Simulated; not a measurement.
# S2, PBE: a self-consistent calculation at fixed positions

Program: an electronic-structure code (development build), plane waves with its own PAW datasets. The system is an isolated atom, molecule or cluster in a periodic box.

## Input

Lengths are in Å, energies in eV and positions fractional. Keys for the starting density, mixing and convergence are left out.

```yaml
crystal:
  lattice:
    - [11.07854, 0.0, 0.0]
    - [0.0, 10.583417, 0.0]
    - [0.0, 0.0, 7.519233]
  atoms:
    - { symbol: S, position: [0.238519, 0.623567, 0.857602] }
    - { symbol: S, position: [0.068948, 0.542456, 0.588445] }
kpoints:
  mp_grid: { grid: [1, 1, 1], shift: [0.0, 0.0, 0.0] }
magnetization:
  spin_polarized: false
scf:
  occupations: { method: fermi_dirac }
  lower_state_search: "off"
hamiltonian:
  pseudopotentials: { kind: paw }
  xc: pbe
basis:
  ecutwfc: 420
```

## Result

- Free energy: -1798.9396 eV per cell, -899.4698 eV per atom (its zero depends on the PAW datasets)
- Energy extrapolated to zero smearing: -1798.7982 eV per cell
- Valence electrons: 12
- k-points at the start of the run: 1
- Spin: not polarised

Electrons near each atom are the smooth valence density's integral over a sphere (radii in Å: S 1.32). The spheres may overlap, only waves up to 11 Å⁻¹ are summed, and the values aren't ionic charges.

| Atom | Electrons |
|---|---|
| S 1 | 4.68 |
| S 2 | 4.68 |

Long-wave Fourier components of the smooth valence density, as its integral over the cell times exp(-iG·r), in electrons:

| h k l | d, Å | Re | Im |
|---|---|---|---|
| 1 0 0 | 11.079 | 5.51 | -7.97 |
| 0 1 0 | 10.583 | -9.33 | 5.36 |
| 1 1 0 | 7.653 | -0.62 | 7.39 |
| 1 -1 0 | 7.653 | -9.01 | 4.29 |
| 0 0 1 | 7.519 | -1.17 | 6.85 |
| 1 0 1 | 6.222 | 1.43 | 1.40 |
| 1 0 -1 | 6.222 | -8.32 | -3.87 |
| 0 1 1 | 6.130 | -1.54 | -4.20 |
| 0 1 -1 | 6.130 | 5.10 | 6.17 |
| 2 0 0 | 5.539 | -1.60 | -4.24 |
| 1 1 1 | 5.364 | 0.41 | 0.11 |
| 1 1 -1 | 5.364 | 8.89 | -0.77 |
| 1 -1 1 | 5.364 | -1.09 | -3.85 |
| 1 -1 -1 | 5.364 | 4.37 | 6.20 |

This state isn't known to be the ground state.
